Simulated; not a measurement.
# SbNaF5C, a composed functional: a self-consistent calculation at fixed positions

Program: an electronic-structure code (development build), plane waves with its own PAW datasets. The cell is a crystal's, with a point defect. It was generated, and needn't be a real material.

## Input

Lengths are in Å, energies in eV and positions fractional. Keys for the starting density, mixing and convergence are left out.

```yaml
crystal:
  lattice:
    - [-0.160773, 4.092566, 4.037193]
    - [4.136074, 0.088218, 3.788202]
    - [4.301954, 4.009455, -0.077662]
  atoms:
    - { symbol: Sb, position: [0.996262, 0.99478, 0.001686] }
    - { symbol: Na, position: [0.493327, 0.498925, 0.506957] }
    - { symbol: F, position: [0.769196, 0.225479, 0.223385] }
    - { symbol: F, position: [0.22807, 0.771309, 0.231059] }
    - { symbol: F, position: [0.224764, 0.776712, 0.775456] }
    - { symbol: F, position: [0.767706, 0.22791, 0.775127] }
    - { symbol: F, position: [0.227215, 0.227584, 0.770001] }
    - { symbol: C, position: [0.768966, 0.781672, 0.226826] }
kpoints:
  mp_grid: { grid: [4, 4, 4], shift: [0.5, 0.5, 0.0] }
magnetization:
  spin_polarized: false
scf:
  occupations: { method: fermi_dirac }
  lower_state_search: "off"
hamiltonian:
  pseudopotentials: { kind: paw }
  xc: { exchange: { rpbe: 0.75, slater: 0.25 }, correlation: lda }
basis:
  ecutwfc: 420
```

## Result

- Free energy: -12302.9237 eV per cell, -1537.8655 eV per atom (its zero depends on the PAW datasets)
- Energy extrapolated to zero smearing: -12302.8333 eV per cell
- Valence electrons: 63
- k-points at the start of the run: 32
- Spin: not polarised

Electrons near each atom are the smooth valence density's integral over a sphere (radii in Å: Sb 1.40, Na 1.40, F 0.96, C 1.06). The spheres may overlap, only waves up to 11 Å⁻¹ are summed, and the values aren't ionic charges.

| Atom | Electrons |
|---|---|
| Sb 1 | 15.04 |
| Na 2 | 8.60 |
| F 3 | 6.73 |
| F 4 | 6.80 |
| F 5 | 6.76 |
| F 6 | 6.81 |
| F 7 | 6.81 |
| C 8 | 3.63 |

Long-wave Fourier components of the smooth valence density, as its integral over the cell times exp(-iG·r), in electrons:

| h k l | d, Å | Re | Im |
|---|---|---|---|
| 1 0 0 | 4.898 | 8.39 | -3.18 |
| 0 0 1 | 4.756 | 8.74 | 3.35 |
| 1 1 1 | 4.655 | 9.06 | -2.63 |
| 0 1 0 | 4.512 | 8.73 | -2.81 |
| 0 1 1 | 4.289 | 28.2 | -0.29 |
| 1 0 1 | 4.004 | 27.3 | 0.66 |
| 1 1 0 | 3.940 | 33.6 | 0.41 |
| 1 0 -1 | 3.023 | 8.36 | 0.17 |
| 1 1 2 | 2.933 | 2.28 | 0.20 |
| 1 -1 0 | 2.921 | 2.09 | -0.03 |
| 2 1 1 | 2.871 | 8.02 | 0.18 |
| 1 2 1 | 2.793 | 8.30 | -0.15 |
| 0 1 -1 | 2.750 | 7.91 | -0.31 |
| 1 -1 -1 | 2.618 | -0.97 | -3.51 |

This state isn't known to be the ground state.
